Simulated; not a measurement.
# Se8Lu4Hg2, a composed functional: a self-consistent calculation at fixed positions

Program: an electronic-structure code (development build), plane waves with its own PAW datasets. The cell is a known structure type with other elements put in, at an estimated volume, with no exact symmetry. It was generated, and needn't be a real material.

## Input

Lengths are in Å, energies in eV and positions fractional. Keys for the starting density, mixing and convergence are left out.

```yaml
crystal:
  lattice:
    - [0.00812903, 5.74351808, 5.73447157]
    - [5.71509803, 0.00933556, 5.73326504]
    - [5.72022406, 5.74743757, 0.00420954]
  atoms:
    - { symbol: Se, position: [0.346403, 0.368961, 0.401358] }
    - { symbol: Se, position: [0.407212, 0.912011, 0.879606] }
    - { symbol: Se, position: [0.388908, 0.425967, 0.850055] }
    - { symbol: Se, position: [0.92727, 0.353974, 0.869951] }
    - { symbol: Se, position: [0.878049, 0.371591, 0.375358] }
    - { symbol: Se, position: [0.903125, 0.860409, 0.843269] }
    - { symbol: Se, position: [0.403634, 0.862208, 0.317036] }
    - { symbol: Se, position: [0.873666, 0.861982, 0.406359] }
    - { symbol: Lu, position: [0.622276, 0.601738, 0.625544] }
    - { symbol: Lu, position: [0.131206, 0.602526, 0.593145] }
    - { symbol: Lu, position: [0.617974, 0.649932, 0.100812] }
    - { symbol: Lu, position: [0.658299, 0.11561, 0.618699] }
    - { symbol: Hg, position: [0.00568, 0.969891, 0.01618] }
    - { symbol: Hg, position: [0.275936, 0.247591, 0.202933] }
kpoints:
  mp_grid: { grid: [3, 3, 3], shift: [0.5, 0.5, 0.5] }
magnetization:
  spin_polarized: false
scf:
  occupations: { method: fermi_dirac }
  lower_state_search: "off"
hamiltonian:
  pseudopotentials: { kind: paw }
  xc: { exchange: r2scan, correlation: pbe }
basis:
  ecutwfc: 500
```

## Result

- Free energy: -130458.3322 eV per cell, -9318.4523 eV per atom (its zero depends on the PAW datasets)
- Energy extrapolated to zero smearing: -130458.3320 eV per cell
- Valence electrons: 268
- k-points at the start of the run: 14
- Spin: not polarised

Electrons near each atom are the smooth valence density's integral over a sphere (radii in Å: Se 1.40, Lu 1.40, Hg 1.40). The spheres may overlap, only waves up to 11 Å⁻¹ are summed, and the values aren't ionic charges.

| Atom | Electrons |
|---|---|
| Se 1 | 15.25 |
| Se 2 | 15.29 |
| Se 3 | 15.42 |
| Se 4 | 15.18 |
| Se 5 | 15.18 |
| Se 6 | 15.21 |
| Se 7 | 15.29 |
| Se 8 | 15.30 |
| Lu 9 | 22.86 |
| Lu 10 | 22.99 |
| Lu 11 | 22.93 |
| Lu 12 | 22.86 |
| Hg 13 | 18.59 |
| Hg 14 | 18.67 |

Long-wave Fourier components of the smooth valence density, as its integral over the cell times exp(-iG·r), in electrons:

| h k l | d, Å | Re | Im |
|---|---|---|---|
| 1 1 1 | 6.623 | -23.8 | -21.5 |
| 0 0 1 | 6.617 | -13.3 | 16.0 |
| 1 0 0 | 6.611 | -12.7 | 12.6 |
| 0 1 0 | 6.609 | -16.1 | 17.5 |
| 1 0 1 | 5.741 | -15.5 | -5.08 |
| 1 1 0 | 5.732 | -5.60 | 5.25 |
| 0 1 1 | 5.714 | 14.9 | -1.64 |
| 2 1 1 | 4.058 | 30.8 | -17.7 |
| 1 1 2 | 4.054 | 24.1 | 9.34 |
| 0 1 -1 | 4.054 | 31.5 | 11.2 |
| 1 2 1 | 4.048 | 24.5 | -15.7 |
| 1 0 -1 | 4.045 | 25.0 | -11.9 |
| 1 -1 0 | 4.045 | 30.7 | 13.8 |
| 2 1 2 | 3.463 | 61.3 | -24.0 |

This state isn't known to be the ground state.
